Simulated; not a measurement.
# CdSnNa2S4, PBE: a self-consistent calculation at fixed positions

Program: an electronic-structure code (development build), plane waves with its own PAW datasets. The cell is strained, with displaced atoms. It was generated, and needn't be a real material.

## Input

Lengths are in Å, energies in eV and positions fractional. Keys for the starting density, mixing and convergence are left out.

```yaml
crystal:
  lattice:
    - [4.532204, 4.828888, -0.121965]
    - [4.608544, -4.904102, -0.079786]
    - [4.678997, -0.016731, -4.869514]
  atoms:
    - { symbol: Cd, position: [0.000829, 0.987731, 0.505627] }
    - { symbol: Sn, position: [0.253505, 0.747692, 0.984616] }
    - { symbol: Na, position: [0.808765, 0.192052, 0.985616] }
    - { symbol: Na, position: [0.550008, 0.463604, 0.494225] }
    - { symbol: S, position: [0.611701, 0.84852, 0.979825] }
    - { symbol: S, position: [0.142245, 0.388549, 0.020247] }
    - { symbol: S, position: [0.329451, 0.072429, 0.576043] }
    - { symbol: S, position: [0.922471, 0.67471, 0.407344] }
kpoints:
  mp_grid: { grid: [4, 4, 4], shift: [0.5, 0.0, 0.5] }
magnetization:
  spin_polarized: false
scf:
  occupations: { method: gaussian, width: 0.0716 }
  lower_state_search: "off"
hamiltonian:
  pseudopotentials: { kind: paw }
  xc: pbe
basis:
  ecutwfc: 420
```

## Result

- Free energy: -20865.5491 eV per cell, -2608.1936 eV per atom (its zero depends on the PAW datasets)
- Energy extrapolated to zero smearing: -20865.5491 eV per cell
- Valence electrons: 76
- k-points at the start of the run: 32
- Spin: not polarised

Electrons near each atom are the smooth valence density's integral over a sphere (radii in Å: Cd 1.40, Sn 1.40, Na 1.40, S 1.32). The spheres may overlap, only waves up to 11 Å⁻¹ are summed, and the values aren't ionic charges.

| Atom | Electrons |
|---|---|
| Cd 1 | 18.69 |
| Sn 2 | 12.51 |
| Na 3 | 8.24 |
| Na 4 | 8.40 |
| S 5 | 5.35 |
| S 6 | 5.37 |
| S 7 | 5.42 |
| S 8 | 5.39 |

Long-wave Fourier components of the smooth valence density, as the integral over the cell of the density times exp(-iG·r), in electrons:

| h k l | d, Å | Re | Im |
|---|---|---|---|
| 0 1 1 | 5.559 | -7.96 | 8.76 |
| 1 0 1 | 5.530 | -6.57 | -8.30 |
| 0 1 0 | 5.421 | 13.4 | 6.50 |
| 1 0 0 | 5.333 | 13.6 | -4.16 |
| 1 -1 0 | 4.866 | 7.09 | 0.17 |
| 0 0 1 | 4.765 | -4.89 | 1.63 |
| 1 1 1 | 4.566 | -5.57 | 1.61 |
| 1 -1 1 | 3.420 | -34.8 | 20.8 |
| 1 -1 -1 | 3.389 | -33.0 | 22.8 |
| 1 1 2 | 3.373 | 25.4 | 1.97 |
| 0 2 1 | 3.357 | -34.7 | 1.08 |
| 2 0 1 | 3.303 | -34.0 | -3.92 |
| 1 1 0 | 3.225 | 25.5 | 0.15 |
| 1 -2 -1 | 2.930 | -13.3 | 0.45 |

This state isn't known to be the ground state.
